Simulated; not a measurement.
# SiFe2V, a composed functional: a self-consistent calculation at fixed positions

Program: an electronic-structure code (development build), plane waves with its own PAW datasets. The cell is strained, with displaced atoms. It was generated, and needn't be a real material.

## Input

Lengths are in Å, energies in eV and positions fractional. Keys for the starting density, mixing and convergence are left out.

```yaml
crystal:
  lattice:
    - [-0.00089, 2.873469, 2.864237]
    - [2.804101, 0.029965, 2.833382]
    - [2.855615, 2.894128, -0.021549]
  atoms:
    - { symbol: Si, position: [0.467625, 0.510543, 0.520633] }
    - { symbol: Fe, position: [0.277173, 0.238204, 0.244441] }
    - { symbol: Fe, position: [0.743538, 0.744012, 0.752183] }
    - { symbol: V, position: [0.992836, 0.988589, 0.02204] }
kpoints:
  mp_grid: { grid: [3, 4, 3], shift: [0, 0, 0] }
magnetization:
  spin_polarized: false
scf:
  occupations: { method: fermi_dirac }
hamiltonian:
  pseudopotentials: { kind: paw }
  xc:
    exchange: hjs_pbesol
    correlation: pbesol
    exx: { coeff: 0.293, omega: 0.222 }
basis:
  ecutwfc: 420
```

## Result

The hybrid ran on the mesh above. Its free energy and density were then corrected to a 6×6×5 mesh, by adding the change that a PBEsol run showed between the two meshes.

- Free energy: -12434.8597 eV per cell, -3108.7149 eV per atom (its zero depends on the PAW datasets)
- Valence electrons: 49
- k-points at the start of the run: 19
- Spin: not polarised

Electrons near each atom are the smooth valence density's integral over a sphere (radii in Å: Si 1.40, Fe 1.40, V 1.40). The spheres may overlap, only waves up to 11 Å⁻¹ are summed, and the values aren't ionic charges.

| Atom | Electrons |
|---|---|
| Si 1 | 3.83 |
| Fe 2 | 16.33 |
| Fe 3 | 16.30 |
| V 4 | 12.57 |

Long-wave Fourier components of the smooth valence density, as the integral over the cell of the density times exp(-iG·r), in electrons:

| h k l | d, Å | Re | Im |
|---|---|---|---|
| 0 0 1 | 3.330 | 8.05 | -1.05 |
| 1 0 0 | 3.298 | 4.95 | 0.28 |
| 1 1 1 | 3.297 | 9.02 | -0.20 |
| 0 1 0 | 3.251 | 7.86 | 0.75 |
| 1 0 1 | 2.869 | -13.4 | 0.55 |
| 1 1 0 | 2.859 | -13.5 | 1.29 |
| 0 1 1 | 2.830 | -13.4 | -2.23 |
| 1 1 2 | 2.033 | 22.6 | -0.71 |
| 1 0 -1 | 2.030 | 22.5 | -0.22 |
| 2 1 1 | 2.029 | 22.4 | -0.92 |
| 0 1 -1 | 2.022 | 22.4 | 1.94 |
| 1 -1 0 | 1.997 | 22.0 | -2.14 |
| 1 2 1 | 1.993 | 22.1 | 1.23 |
| 1 0 2 | 1.737 | 5.51 | -1.12 |

This state isn't known to be the ground state. Spin polarisation was switched off, and a magnetic state may lie much lower.
